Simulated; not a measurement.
# Ag2Ga2Se4, a composed functional: a self-consistent calculation at fixed positions

Program: an electronic-structure code (development build), plane waves with its own PAW datasets. The cell is strained, with displaced atoms. It was generated, and needn't be a real material.

## Input

Lengths are in Å, energies in eV and positions fractional. Keys for the starting density, mixing and convergence are left out.

```yaml
crystal:
  lattice:
    - [-0.120528, 5.90672, 0.099373]
    - [5.919721, -0.120528, -0.200759]
    - [3.082441, 2.802591, -5.271039]
  atoms:
    - { symbol: Ag, position: [0.010183, 0.013292, 0.987472] }
    - { symbol: Ag, position: [0.728909, 0.206555, 0.522603] }
    - { symbol: Ga, position: [0.439127, 0.442868, 0.054066] }
    - { symbol: Ga, position: [0.25115, 0.779653, 0.493442] }
    - { symbol: Se, position: [0.494361, 0.406383, 0.701175] }
    - { symbol: Se, position: [0.672957, 0.146732, 0.216599] }
    - { symbol: Se, position: [0.857275, 0.829361, 0.81371] }
    - { symbol: Se, position: [0.130661, 0.583366, 0.306122] }
kpoints:
  mp_grid: { grid: [4, 4, 4], shift: [0.5, 0.5, 0.0] }
magnetization:
  spin_polarized: false
scf:
  occupations: { method: fermi_dirac }
  lower_state_search: "off"
hamiltonian:
  pseudopotentials: { kind: paw }
  xc: { exchange: r2scan, correlation: pbe }
basis:
  ecutwfc: 500
```

## Result

- Free energy: -44698.4487 eV per cell, -5587.3061 eV per atom (its zero depends on the PAW datasets)
- Energy extrapolated to zero smearing: -44698.4479 eV per cell
- Valence electrons: 128
- k-points at the start of the run: 32
- Spin: not polarised

Electrons near each atom are the smooth valence density's integral over a sphere (radii in Å: Ag 1.40, Ga 1.40, Se 1.40). The spheres may overlap, only waves up to 11 Å⁻¹ are summed, and the values aren't ionic charges.

| Atom | Electrons |
|---|---|
| Ag 1 | 18.22 |
| Ag 2 | 18.47 |
| Ga 3 | 12.06 |
| Ga 4 | 11.87 |
| Se 5 | 15.33 |
| Se 6 | 15.34 |
| Se 7 | 15.26 |
| Se 8 | 15.20 |

Long-wave Fourier components of the smooth valence density, as the integral over the cell of the density times exp(-iG·r), in electrons:

| h k l | d, Å | Re | Im |
|---|---|---|---|
| 0 1 1 | 5.294 | 5.36 | 5.50 |
| 0 0 1 | 5.209 | -1.18 | -1.03 |
| 1 0 0 | 5.207 | 1.49 | 12.4 |
| 1 0 1 | 5.065 | 0.62 | -2.76 |
| 0 1 0 | 4.994 | 3.72 | -9.56 |
| 1 -1 0 | 4.258 | -1.02 | -2.37 |
| 1 1 1 | 4.095 | 1.94 | 3.83 |
| 1 -1 -1 | 3.420 | 36.0 | -38.2 |
| 1 1 2 | 3.259 | 31.6 | -41.8 |
| 1 -1 1 | 3.186 | 58.8 | 37.5 |
| 1 1 0 | 3.181 | 48.1 | 46.1 |
| 0 1 2 | 3.086 | -7.54 | 2.21 |
| 1 0 -1 | 3.036 | 17.6 | 3.31 |
| 0 2 1 | 2.953 | -2.03 | 2.15 |

This state isn't known to be the ground state.
